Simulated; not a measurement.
# O4CuPt2I, r2SCAN: a self-consistent calculation at fixed positions

Program: an electronic-structure code (development build), plane waves with its own PAW datasets. The cell is a known structure type with other elements put in, then strained and with its atoms displaced. It was generated, and needn't be a real material.

## Input

Lengths are in Å, energies in eV and positions fractional. Keys for the starting density, mixing and convergence are left out.

```yaml
crystal:
  lattice:
    - [3.395836, 0.000281, 0.000281]
    - [0.000281, 3.396059, -0.000219]
    - [0.000687, -0.000535, 8.308864]
  atoms:
    - { symbol: O, position: [0.49042, 0.029304, 0.861979] }
    - { symbol: O, position: [0.012342, 0.524768, 0.875162] }
    - { symbol: O, position: [0.478817, 0.944735, 0.134554] }
    - { symbol: O, position: [0.991778, 0.464747, 0.13715] }
    - { symbol: Cu, position: [0.003363, 0.012021, 0.995476] }
    - { symbol: Pt, position: [0.465875, 0.551488, 0.731291] }
    - { symbol: Pt, position: [0.447389, 0.512165, 0.269048] }
    - { symbol: I, position: [0.029433, 0.974394, 0.513778] }
kpoints:
  mp_grid: { grid: [5, 5, 2], shift: [0.0, 0.0, 0.5] }
magnetization:
  spin_polarized: false
scf:
  occupations: { method: fermi_dirac }
  lower_state_search: "off"
hamiltonian:
  pseudopotentials: { kind: paw }
  xc: r2scan
basis:
  ecutwfc: 500
```

## Result

- Free energy: -41493.0908 eV per cell, -5186.6364 eV per atom (its zero depends on the PAW datasets)
- Energy extrapolated to zero smearing: -41492.9751 eV per cell
- Valence electrons: 96
- k-points at the start of the run: 25
- Spin: not polarised

Electrons near each atom are the smooth valence density's integral over a sphere (radii in Å: O 0.95, Cu 1.40, Pt 1.40, I 1.40). The spheres may overlap, only waves up to 11 Å⁻¹ are summed, and the values aren't ionic charges.

| Atom | Electrons |
|---|---|
| O 1 | 5.72 |
| O 2 | 5.71 |
| O 3 | 5.75 |
| O 4 | 5.72 |
| Cu 5 | 19.47 |
| Pt 6 | 17.30 |
| Pt 7 | 17.38 |
| I 8 | 15.15 |

Long-wave Fourier components of the smooth valence density, as its integral over the cell times exp(-iG·r), in electrons:

| h k l | d, Å | Re | Im |
|---|---|---|---|
| 0 0 1 | 8.309 | 14.1 | 1.65 |
| 0 0 2 | 4.154 | 0.13 | -1.19 |
| 0 1 0 | 3.396 | 2.81 | 5.82 |
| 1 0 0 | 3.396 | 3.29 | -9.83 |
| 0 1 -1 | 3.144 | 9.02 | -5.23 |
| 1 0 1 | 3.144 | 6.48 | 2.33 |
| 0 1 1 | 3.143 | 4.50 | -0.80 |
| 1 0 -1 | 3.143 | 8.24 | 1.10 |
| 0 0 3 | 2.770 | -1.70 | 4.11 |
| 0 1 -2 | 2.630 | 38.1 | -2.26 |
| 1 0 2 | 2.630 | 40.5 | 2.42 |
| 0 1 2 | 2.629 | 40.9 | -3.95 |
| 1 0 -2 | 2.629 | 40.1 | 3.71 |
| 1 1 0 | 2.401 | 23.4 | -1.62 |

This state isn't known to be the ground state.
